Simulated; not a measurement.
# K2LiAlF6, PBE: a self-consistent calculation at fixed positions

Program: an electronic-structure code (development build), plane waves with its own PAW datasets. The cell is strained, with displaced atoms. It was generated, and needn't be a real material.

## Input

Lengths are in Å, energies in eV and positions fractional. Keys for the starting density, mixing and convergence are left out.

```yaml
crystal:
  lattice:
    - [-0.136726, 3.904196, 3.936271]
    - [3.994417, -0.039594, 3.839139]
    - [3.972209, 3.784856, -0.017386]
  atoms:
    - { symbol: K, position: [0.258603, 0.24714, 0.2266] }
    - { symbol: K, position: [0.748821, 0.740471, 0.761768] }
    - { symbol: Li, position: [0.493923, 0.475202, 0.513761] }
    - { symbol: Al, position: [7.2e-05, 0.005015, 0.986959] }
    - { symbol: F, position: [0.75725, 0.234902, 0.255305] }
    - { symbol: F, position: [0.247592, 0.77692, 0.220712] }
    - { symbol: F, position: [0.219976, 0.765004, 0.763983] }
    - { symbol: F, position: [0.766155, 0.241062, 0.748265] }
    - { symbol: F, position: [0.237745, 0.227408, 0.745851] }
    - { symbol: F, position: [0.763555, 0.757197, 0.276247] }
kpoints:
  mp_grid: { grid: [4, 4, 4], shift: [0.0, 0.5, 0.0] }
magnetization:
  spin_polarized: false
scf:
  occupations: { method: fermi_dirac }
  lower_state_search: "off"
hamiltonian:
  pseudopotentials: { kind: paw }
  xc: pbe
basis:
  ecutwfc: 420
```

## Result

- Free energy: -8682.8217 eV per cell, -868.2822 eV per atom (its zero depends on the PAW datasets)
- Energy extrapolated to zero smearing: -8682.8217 eV per cell
- Valence electrons: 66
- k-points at the start of the run: 32
- Spin: not polarised

Electrons near each atom are the smooth valence density's integral over a sphere (radii in Å: K 1.40, Li 1.40, Al 1.40, F 0.96). The spheres may overlap, only waves up to 11 Å⁻¹ are summed, and the values aren't ionic charges.

| Atom | Electrons |
|---|---|
| K 1 | 7.88 |
| K 2 | 7.88 |
| Li 3 | 3.28 |
| Al 4 | 3.84 |
| F 5 | 6.73 |
| F 6 | 6.76 |
| F 7 | 6.75 |
| F 8 | 6.77 |
| F 9 | 6.78 |
| F 10 | 6.74 |

Long-wave Fourier components of the smooth valence density, as its integral over the cell times exp(-iG·r), in electrons:

| h k l | d, Å | Re | Im |
|---|---|---|---|
| 1 0 0 | 4.679 | 1.91 | 0.01 |
| 0 1 0 | 4.527 | 2.57 | -0.38 |
| 0 0 1 | 4.493 | 0.67 | 0.45 |
| 1 1 1 | 4.471 | 2.08 | -0.32 |
| 0 1 1 | 4.048 | 2.84 | 0.26 |
| 1 1 0 | 3.895 | 3.00 | -0.70 |
| 1 0 1 | 3.861 | 2.85 | -1.61 |
| 1 -1 0 | 2.851 | 1.35 | -2.28 |
| 1 0 -1 | 2.847 | 0.94 | -4.01 |
| 2 1 1 | 2.769 | 1.40 | 2.17 |
| 1 2 1 | 2.768 | 1.42 | 0.36 |
| 1 1 2 | 2.740 | 0.00 | -0.50 |
| 0 1 -1 | 2.716 | 0.94 | 1.39 |
| 1 -1 -1 | 2.474 | -3.10 | -0.47 |

This state isn't known to be the ground state.
